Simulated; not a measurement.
# F12Cs4Cu2Sn, a composed functional: a self-consistent calculation at fixed positions

Program: an electronic-structure code (development build), plane waves with its own PAW datasets. The cell is a crystal's, with a point defect. It was generated, and needn't be a real material.

## Input

Lengths are in Å, energies in eV and positions fractional. Keys for the starting density, mixing and convergence are left out.

```yaml
crystal:
  lattice:
    - [-6.579117, -0.105378, 9.300833]
    - [3.154392, -3.287808, 4.592057]
    - [3.138544, 3.150734, 4.506279]
  atoms:
    - { symbol: F, position: [0.108775, 0.09261, 0.075802] }
    - { symbol: F, position: [0.594217, 0.593943, 0.608519] }
    - { symbol: F, position: [0.398755, 0.395617, 0.408768] }
    - { symbol: F, position: [0.911949, 0.837354, 0.915522] }
    - { symbol: F, position: [0.38148, 0.408149, 0.815915] }
    - { symbol: F, position: [0.894653, 0.913846, 0.296782] }
    - { symbol: F, position: [0.08659, 0.7196, 0.087689] }
    - { symbol: F, position: [0.608825, 0.211313, 0.576475] }
    - { symbol: F, position: [0.101654, 0.095111, 0.713865] }
    - { symbol: F, position: [0.602058, 0.640971, 0.172031] }
    - { symbol: F, position: [0.402319, 0.792726, 0.383769] }
    - { symbol: F, position: [0.910057, 0.284049, 0.931833] }
    - { symbol: Cs, position: [0.122949, 0.654332, 0.604511] }
    - { symbol: Cs, position: [0.625791, 0.115021, 0.117751] }
    - { symbol: Cs, position: [0.351504, 0.856095, 0.911878] }
    - { symbol: Cs, position: [0.862561, 0.359527, 0.36558] }
    - { symbol: Cu, position: [0.001679, 0.987981, 0.020645] }
    - { symbol: Cu, position: [0.498792, 0.478686, 0.501441] }
    - { symbol: Sn, position: [0.26883, 0.263071, 0.242848] }
kpoints:
  mp_grid: { grid: [2, 3, 4], shift: [0.5, 0.5, 0.0] }
magnetization:
  spin_polarized: false
scf:
  occupations: { method: fermi_dirac }
  lower_state_search: "off"
hamiltonian:
  pseudopotentials: { kind: paw }
  xc:
    exchange: { pbe: { weight: 1.0, kappa: 0.63, mu: 0.1811 } }
    correlation: lda
basis:
  ecutwfc: 420
```

## Result

- Free energy: -51858.6808 eV per cell, -2729.4043 eV per atom (its zero depends on the PAW datasets)
- Energy extrapolated to zero smearing: -51858.4835 eV per cell
- Valence electrons: 172
- k-points at the start of the run: 12
- Spin: not polarised

Electrons near each atom are the smooth valence density's integral over a sphere (radii in Å: F 0.96, Cs 1.40, Cu 1.40, Sn 1.40). The spheres may overlap, only waves up to 11 Å⁻¹ are summed, and the values aren't ionic charges.

| Atom | Electrons |
|---|---|
| F 1 | 6.76 |
| F 2 | 6.65 |
| F 3 | 6.76 |
| F 4 | 6.65 |
| F 5 | 6.68 |
| F 6 | 6.72 |
| F 7 | 6.84 |
| F 8 | 6.73 |
| F 9 | 6.70 |
| F 10 | 6.65 |
| F 11 | 6.68 |
| F 12 | 6.70 |
| Cs 13 | 6.70 |
| Cs 14 | 6.68 |
| Cs 15 | 6.71 |
| Cs 16 | 6.70 |
| Cu 17 | 21.45 |
| Cu 18 | 20.21 |
| Sn 19 | 11.79 |

Long-wave Fourier components of the smooth valence density, as its integral over the cell times exp(-iG·r), in electrons:

| h k l | d, Å | Re | Im |
|---|---|---|---|
| 1 0 0 | 10.701 | 0.06 | -14.2 |
| 0 1 0 | 5.520 | 0.51 | -8.08 |
| 1 1 1 | 5.467 | -1.72 | 5.21 |
| 0 0 1 | 5.425 | 5.28 | -15.7 |
| 2 0 0 | 5.351 | 44.5 | 1.92 |
| 1 1 0 | 5.340 | 48.4 | 5.76 |
| 1 0 1 | 5.208 | 50.5 | -1.63 |
| 0 1 1 | 5.195 | 45.8 | 1.90 |
| 2 1 1 | 4.597 | 51.7 | -7.01 |
| 1 -1 0 | 4.563 | 53.0 | -5.08 |
| 1 0 -1 | 4.538 | 50.8 | -2.59 |
| 2 1 0 | 4.272 | 3.32 | 6.94 |
| 2 0 1 | 4.181 | 7.64 | 7.10 |
| 1 -1 -1 | 4.148 | -0.41 | 8.01 |

This state isn't known to be the ground state.
